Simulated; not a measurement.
# Ag4Ba2, r2SCAN: a self-consistent calculation at fixed positions

Program: an electronic-structure code (development build), plane waves with its own PAW datasets. The cell is strained, with displaced atoms. It was generated, and needn't be a real material.

## Input

Lengths are in Å, energies in eV and positions fractional. Keys for the starting density, mixing and convergence are left out.

```yaml
crystal:
  lattice:
    - [-2.340674, 3.991462, 4.098677]
    - [4.664514, -0.065625, 0.052723]
    - [2.233951, 4.004414, -4.173629]
  atoms:
    - { symbol: Ag, position: [0.901432, 0.323669, 0.269246] }
    - { symbol: Ag, position: [0.255719, 0.294915, 0.653834] }
    - { symbol: Ag, position: [0.132447, 0.693355, 0.799816] }
    - { symbol: Ag, position: [0.790659, 0.694391, 0.400397] }
    - { symbol: Ba, position: [0.325829, 0.081335, 0.171837] }
    - { symbol: Ba, position: [0.704991, 0.946725, 0.790493] }
kpoints:
  mp_grid: { grid: [3, 5, 3], shift: [0.5, 0.5, 0.5] }
magnetization:
  spin_polarized: false
scf:
  occupations: { method: cold, width: 0.0468 }
  lower_state_search: "off"
hamiltonian:
  pseudopotentials: { kind: paw }
  xc: r2scan
basis:
  ecutwfc: 500
```

## Result

- Free energy: -42345.2189 eV per cell, -7057.5365 eV per atom (its zero depends on the PAW datasets)
- Energy extrapolated to zero smearing: -42345.2191 eV per cell
- Valence electrons: 96
- k-points at the start of the run: 23
- Spin: not polarised

Electrons near each atom are the smooth valence density's integral over a sphere (radii in Å: Ag 1.40, Ba 1.40). The spheres may overlap, only waves up to 11 Å⁻¹ are summed, and the values aren't ionic charges.

| Atom | Electrons |
|---|---|
| Ag 1 | 18.23 |
| Ag 2 | 18.22 |
| Ag 3 | 18.24 |
| Ag 4 | 18.21 |
| Ba 5 | 7.40 |
| Ba 6 | 7.41 |

Long-wave Fourier components of the smooth valence density, as the integral over the cell of the density times exp(-iG·r), in electrons:

| h k l | d, Å | Re | Im |
|---|---|---|---|
| 0 0 1 | 5.818 | -15.0 | 3.94 |
| 1 0 0 | 5.713 | 23.5 | -2.69 |
| 1 0 -1 | 4.161 | -34.1 | -4.27 |
| 0 1 0 | 4.106 | -11.8 | -0.53 |
| 1 -1 0 | 4.076 | 0.17 | -3.46 |
| 1 -1 -1 | 4.030 | -15.6 | -3.64 |
| 1 0 1 | 3.996 | 28.6 | -13.1 |
| 0 1 1 | 3.981 | -1.33 | 3.93 |
| 0 1 -1 | 2.954 | 14.8 | 0.25 |
| 1 -1 1 | 2.912 | -19.6 | 5.09 |
| 0 0 2 | 2.909 | -27.2 | 9.31 |
| 1 1 0 | 2.890 | -20.8 | 2.30 |
| 2 -1 -1 | 2.871 | -22.7 | 4.81 |
| 1 -1 -2 | 2.863 | 11.7 | 4.67 |

This state isn't known to be the ground state.
